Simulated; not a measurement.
# CaMgC2O6, a composed functional: a self-consistent calculation at fixed positions

Program: an electronic-structure code (development build), plane waves with its own PAW datasets. The cell is strained, with displaced atoms. It was generated, and needn't be a real material.

## Input

Lengths are in Å, energies in eV and positions fractional. Keys for the starting density, mixing and convergence are left out.

```yaml
crystal:
  lattice:
    - [2.43238, 4.192785, -0.000731]
    - [-2.420652, 4.186014, 0.00274]
    - [-0.007764, -2.791645, 5.272091]
  atoms:
    - { symbol: Ca, position: [0.999564, 0.992084, 0.996714] }
    - { symbol: Mg, position: [0.499243, 0.501329, 0.501958] }
    - { symbol: C, position: [0.245586, 0.241324, 0.725133] }
    - { symbol: C, position: [0.75205, 0.756236, 0.269752] }
    - { symbol: O, position: [0.484159, 0.961038, 0.724155] }
    - { symbol: O, position: [0.280801, 0.491999, 0.734928] }
    - { symbol: O, position: [0.956673, 0.280511, 0.73393] }
    - { symbol: O, position: [0.502717, 0.043118, 0.264832] }
    - { symbol: O, position: [0.716609, 0.50873, 0.27032] }
    - { symbol: O, position: [0.042371, 0.71944, 0.269044] }
kpoints:
  mp_grid: { grid: [5, 5, 4], shift: [0.0, 0.5, 0.0] }
magnetization:
  spin_polarized: false
scf:
  occupations: { method: fermi_dirac }
  lower_state_search: "off"
hamiltonian:
  pseudopotentials: { kind: paw }
  xc: { exchange: { rpw86: 0.82, b88: 0.18 }, correlation: pbesol }
basis:
  ecutwfc: 420
```

## Result

- Free energy: -7729.1344 eV per cell, -772.9134 eV per atom (its zero depends on the PAW datasets)
- Energy extrapolated to zero smearing: -7729.1344 eV per cell
- Valence electrons: 64
- k-points at the start of the run: 51
- Spin: not polarised

Electrons near each atom are the smooth valence density's integral over a sphere (radii in Å: Ca 1.40, Mg 1.40, C 1.06, O 0.95). The spheres may overlap, only waves up to 11 Å⁻¹ are summed, and the values aren't ionic charges.

| Atom | Electrons |
|---|---|
| Ca 1 | 8.51 |
| Mg 2 | 9.59 |
| C 3 | 5.85 |
| C 4 | 5.66 |
| O 5 | 6.02 |
| O 6 | 6.00 |
| O 7 | 5.93 |
| O 8 | 5.95 |
| O 9 | 5.98 |
| O 10 | 5.94 |

Long-wave Fourier components of the smooth valence density, as the integral over the cell of the density times exp(-iG·r), in electrons:

| h k l | d, Å | Re | Im |
|---|---|---|---|
| 0 0 1 | 5.273 | -5.44 | 0.23 |
| 1 0 0 | 4.062 | -3.30 | -0.44 |
| 0 1 0 | 4.056 | -3.08 | 0.30 |
| 1 1 -1 | 4.049 | -2.96 | 0.25 |
| 1 0 -1 | 3.714 | 2.23 | -0.17 |
| 0 1 -1 | 3.703 | 1.75 | 0.12 |
| 1 1 0 | 3.703 | 2.18 | -0.02 |
| 0 1 1 | 2.880 | 22.9 | 0.14 |
| 1 0 1 | 2.879 | 23.2 | 0.23 |
| 1 1 -2 | 2.875 | 22.8 | -0.31 |
| 0 0 2 | 2.636 | -15.6 | -0.21 |
| 1 0 -2 | 2.529 | 2.19 | -0.66 |
| 1 1 1 | 2.525 | 2.13 | 0.72 |
| 0 1 -2 | 2.524 | 2.05 | 0.88 |

This state isn't known to be the ground state.
